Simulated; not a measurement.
# Si2Ni2Y, a composed functional: a self-consistent calculation at fixed positions

Program: an electronic-structure code (development build), plane waves with its own PAW datasets. The cell is strained, with displaced atoms. It was generated, and needn't be a real material.

## Input

Lengths are in Å, energies in eV and positions fractional. Keys for the starting density, mixing and convergence are left out.

```yaml
crystal:
  lattice:
    - [-0.005712, 3.937653, -0.000781]
    - [4.015813, -0.005712, 0.008061]
    - [1.995328, 1.966912, -4.972953]
  atoms:
    - { symbol: Si, position: [0.432681, 0.380703, 0.254614] }
    - { symbol: Si, position: [0.646128, 0.618743, 0.749247] }
    - { symbol: Ni, position: [0.695912, 0.273246, 0.525599] }
    - { symbol: Ni, position: [0.200085, 0.774529, 0.483569] }
    - { symbol: "Y", position: [0.929237, 0.008836, 0.020328] }
kpoints:
  mp_grid: { grid: [5, 5, 4], shift: [0.0, 0.0, 0.0] }
magnetization:
  spin_polarized: false
scf:
  occupations: { method: fermi_dirac, width: 0.0978 }
  lower_state_search: "off"
hamiltonian:
  pseudopotentials: { kind: paw }
  xc:
    exchange: { pbe: { weight: 1.0, kappa: 0.688, mu: 0.1184 } }
    correlation: pbe
basis:
  ecutwfc: 420
```

## Result

- Free energy: -16617.4126 eV per cell, -3323.4825 eV per atom (its zero depends on the PAW datasets)
- Energy extrapolated to zero smearing: -16617.3536 eV per cell
- Valence electrons: 55
- k-points at the start of the run: 51
- Spin: not polarised

Electrons near each atom are the smooth valence density's integral over a sphere (radii in Å: Si 1.40, Ni 1.38, Y 1.40). The spheres may overlap, only waves up to 11 Å⁻¹ are summed, and the values aren't ionic charges.

| Atom | Electrons |
|---|---|
| Si 1 | 3.83 |
| Si 2 | 3.82 |
| Ni 3 | 17.98 |
| Ni 4 | 17.89 |
| Y 5 | 8.92 |

Long-wave Fourier components of the smooth valence density, as its integral over the cell times exp(-iG·r), in electrons:

| h k l | d, Å | Re | Im |
|---|---|---|---|
| 0 0 1 | 4.977 | -24.1 | -0.12 |
| 0 1 0 | 3.729 | 4.07 | -0.40 |
| 0 1 1 | 3.719 | 7.86 | -1.86 |
| 1 0 1 | 3.662 | 0.76 | 1.56 |
| 1 0 0 | 3.661 | 2.84 | 3.36 |
| 1 -1 0 | 2.816 | -17.5 | -10.4 |
| 1 1 1 | 2.808 | -19.6 | -3.11 |
| 0 1 -1 | 2.563 | 1.73 | 0.74 |
| 0 1 2 | 2.553 | -1.36 | 0.03 |
| 1 0 2 | 2.538 | 10.9 | 2.14 |
| 1 0 -1 | 2.537 | 7.56 | 3.30 |
| 0 0 2 | 2.488 | 26.5 | -2.38 |
| 1 -1 1 | 2.454 | 25.3 | 12.0 |
| 1 1 0 | 2.448 | 27.7 | 5.74 |

This state isn't known to be the ground state.
